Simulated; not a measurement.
# O7Ca3Co2, BLYP +U: a self-consistent calculation at fixed positions

Program: an electronic-structure code (development build), plane waves with its own PAW datasets. The cell is a known structure type with other elements put in, then strained and with its atoms displaced. It was generated, and needn't be a real material.

## Input

Lengths are in Å, energies in eV and positions fractional. Keys for the starting density, mixing and convergence are left out.

```yaml
crystal:
  lattice:
    - [0.032341, 3.752074, 0.040961]
    - [3.612724, 0.032341, -0.104799]
    - [2.098833, 1.784213, -9.929311]
  atoms:
    - { symbol: O, position: [0.996707, 0.006108, 0.983343] }
    - { symbol: Ca, position: [0.310393, 0.312561, 0.373963] }
    - { symbol: Ca, position: [0.744658, 0.722259, 0.60848] }
    - { symbol: O, position: [0.604285, 0.032872, 0.860124] }
    - { symbol: O, position: [0.060306, 0.572153, 0.828275] }
    - { symbol: O, position: [0.390827, 0.944315, 0.174971] }
    - { symbol: O, position: [0.942563, 0.365443, 0.183596] }
    - { symbol: Co, position: [0.06891, 0.083399, 0.811702] }
    - { symbol: Co, position: [0.860745, 0.893108, 0.189332] }
    - { symbol: O, position: [0.204325, 0.198143, 0.607159] }
    - { symbol: O, position: [0.859099, 0.818331, 0.399486] }
    - { symbol: Ca, position: [0.483571, 0.53768, 0.014607] }
kpoints:
  mp_grid: { grid: [5, 5, 2], shift: [0.0, 0.0, 0.5] }
magnetization:
  spin_polarized: false
scf:
  occupations: { method: fermi_dirac }
  lower_state_search: "off"
hamiltonian:
  pseudopotentials: { kind: paw }
  xc: blyp
  hubbard:
    projectors: all-electron-ortho-atomic
    sites: [{ species: Co, l: d, u_eff: 3.84 }]
basis:
  ecutwfc: 420
```

## Result

- Free energy: -19720.2942 eV per cell, -1643.3579 eV per atom (its zero depends on the PAW datasets)
- Energy extrapolated to zero smearing: -19720.1336 eV per cell
- Valence electrons: 106
- k-points at the start of the run: 25
- Spin: not polarised

Electrons near each atom are the smooth valence density's integral over a sphere (radii in Å: O 0.95, Ca 1.40, Co 1.39). The spheres may overlap, only waves up to 11 Å⁻¹ are summed, and the values aren't ionic charges.

| Atom | Electrons |
|---|---|
| O 1 | 5.71 |
| Ca 2 | 8.52 |
| Ca 3 | 8.63 |
| O 4 | 5.70 |
| O 5 | 5.69 |
| O 6 | 5.73 |
| O 7 | 5.75 |
| Co 8 | 18.69 |
| Co 9 | 17.96 |
| O 10 | 5.63 |
| O 11 | 5.65 |
| Ca 12 | 8.74 |

Eigenvalues of the Hubbard occupation matrices (for one spin):

- Co 8 3d: 0.38 0.42 0.92 0.96 0.97
- Co 9 3d: 0.34 0.40 0.95 0.98 0.98

Long-wave Fourier components of the smooth valence density, as its integral over the cell times exp(-iG·r), in electrons:

| h k l | d, Å | Re | Im |
|---|---|---|---|
| 0 0 1 | 9.883 | 15.9 | -1.76 |
| 0 0 2 | 4.942 | -14.9 | 1.28 |
| 1 0 0 | 3.700 | 22.9 | 3.41 |
| 1 0 1 | 3.670 | 14.0 | 6.57 |
| 0 1 1 | 3.586 | 16.8 | 2.42 |
| 0 1 0 | 3.514 | 22.4 | 2.31 |
| 0 0 3 | 3.294 | -20.6 | 5.06 |
| 1 0 -1 | 3.292 | -5.50 | -3.71 |
| 0 1 2 | 3.244 | -3.68 | 3.82 |
| 1 0 2 | 3.228 | -5.61 | 2.40 |
| 0 1 -1 | 3.091 | -0.38 | -0.68 |
| 1 0 -2 | 2.752 | -25.6 | -4.75 |
| 0 1 3 | 2.744 | -24.8 | 3.27 |
| 1 0 3 | 2.691 | -27.5 | -5.45 |

This state isn't known to be the ground state.
